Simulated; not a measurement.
# B4Cu4Nb5, a composed functional: a self-consistent calculation at fixed positions

Program: an electronic-structure code (development build), plane waves with its own PAW datasets. The cell is a known structure type with other elements put in, then strained and with its atoms displaced. It was generated, and needn't be a real material.

## Input

Lengths are in Å, energies in eV and positions fractional. Keys for the starting density, mixing and convergence are left out.

```yaml
crystal:
  lattice:
    - [-0.003047, 0.040878, 3.301809]
    - [4.746065, -4.662356, 1.588741]
    - [4.744722, 4.657967, -1.597364]
  atoms:
    - { symbol: B, position: [0.296829, 0.191252, 0.707696] }
    - { symbol: B, position: [0.435442, 0.327632, 0.177997] }
    - { symbol: B, position: [0.723907, 0.802674, 0.306945] }
    - { symbol: B, position: [0.513013, 0.710611, 0.795804] }
    - { symbol: Cu, position: [0.387455, 0.69314, 0.482629] }
    - { symbol: Cu, position: [0.050178, 0.516146, 0.67139] }
    - { symbol: Cu, position: [0.597524, 0.306325, 0.51178] }
    - { symbol: Cu, position: [0.903192, 0.463956, 0.314393] }
    - { symbol: Nb, position: [0.129118, 0.0622, 0.330001] }
    - { symbol: Nb, position: [0.1693, 0.687706, 0.077982] }
    - { symbol: Nb, position: [0.871716, 0.937706, 0.685613] }
    - { symbol: Nb, position: [0.801343, 0.333383, 0.954171] }
    - { symbol: Nb, position: [0.523206, 0.002412, 0.996514] }
kpoints:
  mp_grid: { grid: [6, 3, 3], shift: [0.5, 0.0, 0.0] }
magnetization:
  spin_polarized: false
scf:
  occupations: { method: fermi_dirac }
  lower_state_search: "off"
hamiltonian:
  pseudopotentials: { kind: paw }
  xc: { exchange: { rpbe: 0.17, b88: 0.83 }, correlation: pbe }
basis:
  ecutwfc: 420
```

## Result

- Free energy: -49990.1031 eV per cell, -3845.3925 eV per atom (its zero depends on the PAW datasets)
- Energy extrapolated to zero smearing: -49989.9918 eV per cell
- Valence electrons: 153
- k-points at the start of the run: 27
- Spin: not polarised

Electrons near each atom are the smooth valence density's integral over a sphere (radii in Å: B 1.15, Cu 1.40, Nb 1.40). The spheres may overlap, only waves up to 11 Å⁻¹ are summed, and the values aren't ionic charges.

| Atom | Electrons |
|---|---|
| B 1 | 3.01 |
| B 2 | 3.17 |
| B 3 | 3.05 |
| B 4 | 3.02 |
| Cu 5 | 19.42 |
| Cu 6 | 19.17 |
| Cu 7 | 19.32 |
| Cu 8 | 19.49 |
| Nb 9 | 11.63 |
| Nb 10 | 11.67 |
| Nb 11 | 11.75 |
| Nb 12 | 11.69 |
| Nb 13 | 12.00 |

Long-wave Fourier components of the smooth valence density, as its integral over the cell times exp(-iG·r), in electrons:

| h k l | d, Å | Re | Im |
|---|---|---|---|
| 0 1 0 | 6.667 | -25.5 | -1.47 |
| 0 0 1 | 6.661 | -28.6 | -2.46 |
| 0 1 1 | 4.745 | 17.0 | 2.39 |
| 0 1 -1 | 4.679 | 20.9 | -1.69 |
| 0 2 0 | 3.333 | 9.96 | 5.07 |
| 0 0 2 | 3.330 | 15.0 | -1.78 |
| 1 0 0 | 3.138 | 7.72 | 3.91 |
| 1 0 -1 | 3.120 | 6.63 | 1.76 |
| 1 1 0 | 3.116 | 6.27 | -2.19 |
| 1 1 -1 | 3.089 | 6.89 | 5.93 |
| 0 2 1 | 2.998 | 2.69 | 3.00 |
| 0 1 2 | 2.996 | 10.3 | 2.26 |
| 0 2 -1 | 2.965 | 7.37 | -1.31 |
| 0 1 -2 | 2.963 | -5.24 | -4.21 |

This state isn't known to be the ground state.
